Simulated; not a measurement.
# F12Ta2Ag2, r2SCAN: a self-consistent calculation at fixed positions

Program: an electronic-structure code (development build), plane waves with its own PAW datasets. The cell matches entry 1509333 of the Crystallography Open Database, at 1.041 times its volume per atom.

## Input

Lengths are in Å, energies in eV and positions fractional. Keys for the starting density, mixing and convergence are left out.

```yaml
crystal:
  lattice:
    - [5.062371, 0.0, 0.0]
    - [0.0, 5.062371, 0.0]
    - [0.0, 0.0, 9.734845]
  atoms:
    - { symbol: F, position: [0.733, 0.733, 0.0] }
    - { symbol: F, position: [0.267, 0.733, 0.5] }
    - { symbol: F, position: [0.267, 0.267, 0.0] }
    - { symbol: F, position: [0.733, 0.267, 0.5] }
    - { symbol: F, position: [0.812, 0.188, 0.135] }
    - { symbol: F, position: [0.812, 0.812, 0.635] }
    - { symbol: F, position: [0.188, 0.812, 0.135] }
    - { symbol: F, position: [0.188, 0.188, 0.635] }
    - { symbol: F, position: [0.812, 0.812, 0.365] }
    - { symbol: F, position: [0.812, 0.188, 0.865] }
    - { symbol: F, position: [0.188, 0.188, 0.365] }
    - { symbol: F, position: [0.188, 0.812, 0.865] }
    - { symbol: Ta, position: [0.0, 0.0, 0.0] }
    - { symbol: Ta, position: [0.0, 0.0, 0.5] }
    - { symbol: Ag, position: [0.5, 0.5, 0.25] }
    - { symbol: Ag, position: [0.5, 0.5, 0.75] }
kpoints:
  mp_grid: { grid: [4, 4, 2], shift: [0.0, 0.0, 0.0] }
magnetization:
  spin_polarized: false
scf:
  occupations: { method: fermi_dirac }
  lower_state_search: "off"
hamiltonian:
  pseudopotentials: { kind: paw }
  xc: r2scan
basis:
  ecutwfc: 500
```

## Result

- Free energy: -44826.0326 eV per cell, -2801.6270 eV per atom (its zero depends on the PAW datasets)
- Energy extrapolated to zero smearing: -44826.0326 eV per cell
- Valence electrons: 148
- k-points at the start of the run: 12
- Spin: not polarised

Electrons near each atom are the smooth valence density's integral over a sphere (radii in Å: F 0.96, Ta 1.40, Ag 1.40). The spheres may overlap, only waves up to 11 Å⁻¹ are summed, and the values aren't ionic charges.

| Atom | Electrons |
|---|---|
| F 1 | 6.76 |
| F 2 | 6.76 |
| F 3 | 6.76 |
| F 4 | 6.76 |
| F 5 | 6.78 |
| F 6 | 6.78 |
| F 7 | 6.78 |
| F 8 | 6.78 |
| F 9 | 6.78 |
| F 10 | 6.78 |
| F 11 | 6.78 |
| F 12 | 6.78 |
| Ta 13 | 12.30 |
| Ta 14 | 12.30 |
| Ag 15 | 17.68 |
| Ag 16 | 17.68 |

Long-wave Fourier components of the smooth valence density, as its integral over the cell times exp(-iG·r), in electrons:

| h k l | d, Å | Re | Im |
|---|---|---|---|
| 0 1 0 | 5.062 | 3.57 | 0.00 |
| 1 0 0 | 5.062 | 3.57 | 0.00 |
| 0 0 2 | 4.867 | 6.02 | 0.00 |
| 1 1 0 | 3.580 | 50.2 | 0.00 |
| 1 -1 0 | 3.580 | 50.2 | 0.00 |
| 0 1 2 | 3.509 | 37.8 | 0.00 |
| 0 1 -2 | 3.509 | 37.8 | 0.00 |
| 1 0 2 | 3.509 | 37.8 | 0.00 |
| 1 0 -2 | 3.509 | 37.8 | 0.00 |
| 1 1 1 | 3.360 | 3.31 | 0.00 |
| 1 1 -1 | 3.360 | 3.31 | 0.00 |
| 1 -1 1 | 3.360 | -3.31 | 0.00 |
| 1 -1 -1 | 3.360 | -3.31 | 0.00 |
| 1 1 2 | 2.884 | -13.1 | 0.00 |

This state isn't known to be the ground state.
